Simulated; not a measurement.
# Tl3Ca, r2SCAN: a self-consistent calculation at fixed positions

Program: an electronic-structure code (development build), plane waves with its own PAW datasets. The cell is a known structure type with other elements put in, then strained and with its atoms displaced. It was generated, and needn't be a real material.

## Input

Lengths are in Å, energies in eV and positions fractional. Keys for the starting density, mixing and convergence are left out.

```yaml
crystal:
  lattice:
    - [4.799198, -0.042828, 0.093942]
    - [-0.042828, 4.707434, 0.041473]
    - [0.093942, 0.041473, 4.755512]
  atoms:
    - { symbol: Tl, position: [0.006681, 0.49641, 0.483393] }
    - { symbol: Tl, position: [0.532281, 0.029636, 0.492752] }
    - { symbol: Tl, position: [0.501882, 0.457459, 0.012991] }
    - { symbol: Ca, position: [0.017805, 0.973566, 0.9467] }
kpoints:
  mp_grid: { grid: [4, 4, 4], shift: [0.5, 0.0, 0.5] }
magnetization:
  spin_polarized: false
scf:
  occupations: { method: fermi_dirac }
  lower_state_search: "off"
hamiltonian:
  pseudopotentials: { kind: paw }
  xc: r2scan
basis:
  ecutwfc: 500
```

## Result

- Free energy: -36198.3104 eV per cell, -9049.5776 eV per atom (its zero depends on the PAW datasets)
- Energy extrapolated to zero smearing: -36198.2611 eV per cell
- Valence electrons: 49
- k-points at the start of the run: 32
- Spin: not polarised

Electrons near each atom are the smooth valence density's integral over a sphere (radii in Å: Tl 1.40, Ca 1.40). The spheres may overlap, only waves up to 11 Å⁻¹ are summed, and the values aren't ionic charges.

| Atom | Electrons |
|---|---|
| Tl 1 | 11.34 |
| Tl 2 | 11.35 |
| Tl 3 | 11.34 |
| Ca 4 | 8.42 |

Long-wave Fourier components of the smooth valence density, as the integral over the cell of the density times exp(-iG·r), in electrons:

| h k l | d, Å | Re | Im |
|---|---|---|---|
| 1 0 0 | 4.796 | -2.25 | 0.85 |
| 0 0 1 | 4.752 | -2.78 | 0.21 |
| 0 1 0 | 4.706 | -2.27 | -3.37 |
| 1 0 1 | 3.444 | -1.99 | 0.37 |
| 1 -1 0 | 3.391 | -2.26 | -3.18 |
| 0 1 1 | 3.375 | -2.34 | 3.54 |
| 1 1 0 | 3.328 | -1.39 | 5.33 |
| 0 1 -1 | 3.314 | -1.15 | -2.51 |
| 1 0 -1 | 3.311 | -2.44 | -3.88 |
| 1 -1 1 | 2.780 | 23.7 | -1.50 |
| 1 1 1 | 2.779 | 23.3 | 1.45 |
| 1 -1 -1 | 2.741 | 22.6 | -5.58 |
| 1 1 -1 | 2.676 | 21.9 | -2.66 |
| 2 0 0 | 2.398 | 19.5 | -3.59 |

This state isn't known to be the ground state.
